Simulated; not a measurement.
# DyGe6Mn6, r2SCAN +U: a self-consistent calculation at fixed positions

Program: an electronic-structure code (development build), plane waves with its own PAW datasets. The cell is a crystal's, with a point defect. It was generated, and needn't be a real material.

## Input

Lengths are in Å, energies in eV and positions fractional. Keys for the starting density, mixing and convergence are left out.

```yaml
crystal:
  lattice:
    - [2.713103, 4.591913, 0.014875]
    - [-2.697755, 4.583052, -0.018375]
    - [0.052045, -0.003163, 8.242517]
  symmetry: { detect: false, time_reversal: true }
  atoms:
    - { symbol: Dy, position: [0.03584, 0.938634, 0.010016] }
    - { symbol: Ge, position: [0.347451, 0.379008, 0.435549] }
    - { symbol: Ge, position: [0.681911, 0.611733, 0.513062] }
    - { symbol: Ge, position: [0.351465, 0.289977, 0.02667] }
    - { symbol: Mn, position: [0.632153, 0.702038, 0.990653] }
    - { symbol: Ge, position: [0.970433, 0.983151, 0.349927] }
    - { symbol: Ge, position: [0.046041, 0.966562, 0.646724] }
    - { symbol: Mn, position: [0.444305, 0.54502, 0.233215] }
    - { symbol: Ge, position: [0.460299, 0.946399, 0.241525] }
    - { symbol: Mn, position: [0.950016, 0.558951, 0.248926] }
    - { symbol: Mn, position: [0.047887, 0.52443, 0.789979] }
    - { symbol: Mn, position: [0.451882, 0.012527, 0.767079] }
    - { symbol: Mn, position: [0.525502, 0.474819, 0.726811] }
kpoints:
  mp_grid: { grid: [4, 4, 3], shift: [0.5, 0.0, 0.0] }
magnetization:
  spin_polarized: false
scf:
  occupations: { method: fermi_dirac }
hamiltonian:
  pseudopotentials: { kind: paw }
  xc: r2scan
  hubbard:
    projectors: all-electron-ortho-atomic
    sites:
      - { species: Dy, l: f, u_eff: 2.61 }
      - { species: Mn, l: d, u_eff: 2.03 }
basis:
  ecutwfc: 500
```

## Result

- Free energy: -59831.7648 eV per cell, -4602.4434 eV per atom (its zero depends on the PAW datasets)
- Energy extrapolated to zero smearing: -59831.5714 eV per cell
- Valence electrons: 194
- k-points at the start of the run: 24
- Spin: not polarised

Electrons near each atom are the smooth valence density's integral over a sphere (radii in Å: Dy 1.40, Ge 1.40, Mn 1.40). The spheres may overlap, only waves up to 11 Å⁻¹ are summed, and the values aren't ionic charges.

| Atom | Electrons |
|---|---|
| Dy 1 | 17.99 |
| Ge 2 | 13.38 |
| Ge 3 | 13.09 |
| Ge 4 | 13.33 |
| Mn 5 | 14.74 |
| Ge 6 | 13.07 |
| Ge 7 | 13.02 |
| Mn 8 | 15.40 |
| Ge 9 | 13.56 |
| Mn 10 | 14.84 |
| Mn 11 | 14.53 |
| Mn 12 | 14.60 |
| Mn 13 | 14.64 |

Eigenvalues of the Hubbard occupation matrices (for one spin):

- Dy 1 4f: 0.01 0.01 0.71 0.99 0.99 1.00 1.00
- Mn 5 3d: 0.22 0.37 0.72 0.79 0.84
- Mn 8 3d: 0.33 0.54 0.65 0.75 0.81
- Mn 10 3d: 0.30 0.45 0.68 0.78 0.82
- Mn 11 3d: 0.24 0.27 0.74 0.79 0.88
- Mn 12 3d: 0.35 0.36 0.67 0.74 0.83
- Mn 13 3d: 0.29 0.44 0.69 0.75 0.83

Long-wave Fourier components of the smooth valence density, as its integral over the cell times exp(-iG·r), in electrons:

| h k l | d, Å | Re | Im |
|---|---|---|---|
| 0 0 1 | 8.242 | 10.0 | -6.37 |
| 1 0 0 | 4.667 | -12.6 | -12.7 |
| 0 1 0 | 4.654 | -11.7 | 21.1 |
| 1 1 0 | 4.588 | -0.81 | 1.30 |
| 0 0 2 | 4.121 | -19.6 | 3.04 |
| 1 0 1 | 4.080 | -1.23 | -6.53 |
| 0 1 -1 | 4.072 | 3.87 | 3.05 |
| 1 0 -1 | 4.043 | -0.36 | -6.41 |
| 0 1 1 | 4.033 | 15.7 | 8.32 |
| 1 1 -1 | 4.010 | -15.4 | 0.99 |
| 1 1 1 | 4.007 | -8.10 | 0.09 |
| 1 0 2 | 3.105 | 7.30 | 12.9 |
| 0 1 -2 | 3.102 | 4.91 | 0.98 |
| 1 0 -2 | 3.073 | 5.85 | 2.83 |

This state isn't known to be the ground state.
